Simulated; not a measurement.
# Li4Mn2Si2O8, PBE: a self-consistent calculation at fixed positions

Program: an electronic-structure code (development build), plane waves with its own PAW datasets. The cell is strained, with displaced atoms. It was generated, and needn't be a real material.

## Input

Lengths are in Å, energies in eV and positions fractional. Keys for the starting density, mixing and convergence are left out.

```yaml
crystal:
  lattice:
    - [6.548088, -0.287105, 0.065706]
    - [-0.244102, 5.533909, 0.014917]
    - [0.05171, 0.013807, 5.07712]
  atoms:
    - { symbol: Li, position: [0.712877, 0.809384, 0.996003] }
    - { symbol: Li, position: [0.763426, 0.174474, 0.481591] }
    - { symbol: Li, position: [0.26099, 0.853041, 0.992418] }
    - { symbol: Li, position: [0.258155, 0.162691, 0.49664] }
    - { symbol: Mn, position: [0.498298, 0.33749, 0.99981] }
    - { symbol: Mn, position: [0.994312, 0.639991, 0.483952] }
    - { symbol: Si, position: [0.007423, 0.298193, 0.009071] }
    - { symbol: Si, position: [0.490605, 0.669595, 0.484726] }
    - { symbol: O, position: [0.478372, 0.664783, 0.158698] }
    - { symbol: O, position: [0.985398, 0.276581, 0.679879] }
    - { symbol: O, position: [0.502386, 0.396539, 0.572322] }
    - { symbol: O, position: [0.999072, 0.625371, 0.076092] }
    - { symbol: O, position: [0.802286, 0.166273, 0.109023] }
    - { symbol: O, position: [0.699487, 0.803106, 0.624036] }
    - { symbol: O, position: [0.209433, 0.178987, 0.069846] }
    - { symbol: O, position: [0.268799, 0.80063, 0.577578] }
kpoints:
  mp_grid: { grid: [3, 3, 4], shift: [0.5, 0.0, 0.0] }
magnetization:
  spin_polarized: false
scf:
  occupations: { method: fermi_dirac }
  lower_state_search: "off"
hamiltonian:
  pseudopotentials: { kind: paw }
  xc: pbe
basis:
  ecutwfc: 420
```

## Result

- Free energy: -14434.8306 eV per cell, -902.1769 eV per atom (its zero depends on the PAW datasets)
- Energy extrapolated to zero smearing: -14434.5162 eV per cell
- Valence electrons: 98
- k-points at the start of the run: 19
- Spin: not polarised

Electrons near each atom are the smooth valence density's integral over a sphere (radii in Å: Li 1.40, Mn 1.40, Si 1.40, O 0.95). The spheres may overlap, only waves up to 11 Å⁻¹ are summed, and the values aren't ionic charges.

| Atom | Electrons |
|---|---|
| Li 1 | 3.59 |
| Li 2 | 3.57 |
| Li 3 | 3.33 |
| Li 4 | 3.08 |
| Mn 5 | 14.27 |
| Mn 6 | 14.20 |
| Si 7 | 7.03 |
| Si 8 | 6.80 |
| O 9 | 5.83 |
| O 10 | 5.77 |
| O 11 | 5.82 |
| O 12 | 5.65 |
| O 13 | 5.86 |
| O 14 | 5.75 |
| O 15 | 5.87 |
| O 16 | 5.74 |

Long-wave Fourier components of the smooth valence density, as its integral over the cell times exp(-iG·r), in electrons:

| h k l | d, Å | Re | Im |
|---|---|---|---|
| 1 0 0 | 6.528 | 0.24 | -0.47 |
| 0 1 0 | 5.518 | -15.9 | -0.76 |
| 0 0 1 | 5.076 | 1.14 | -0.86 |
| 1 -1 0 | 4.410 | 1.27 | -8.14 |
| 1 0 1 | 4.048 | -13.4 | -0.76 |
| 1 1 0 | 4.043 | 2.22 | 7.70 |
| 1 0 -1 | 3.968 | -11.7 | -1.03 |
| 0 1 1 | 3.748 | 3.79 | -17.6 |
| 0 1 -1 | 3.723 | 0.91 | -20.3 |
| 1 -1 1 | 3.343 | 9.04 | 2.23 |
| 1 -1 -1 | 3.315 | 11.1 | -1.53 |
| 2 0 0 | 3.264 | 18.6 | 1.91 |
| 1 1 1 | 3.190 | 8.85 | -1.32 |
| 1 1 -1 | 3.135 | 3.99 | 2.15 |

This state isn't known to be the ground state.
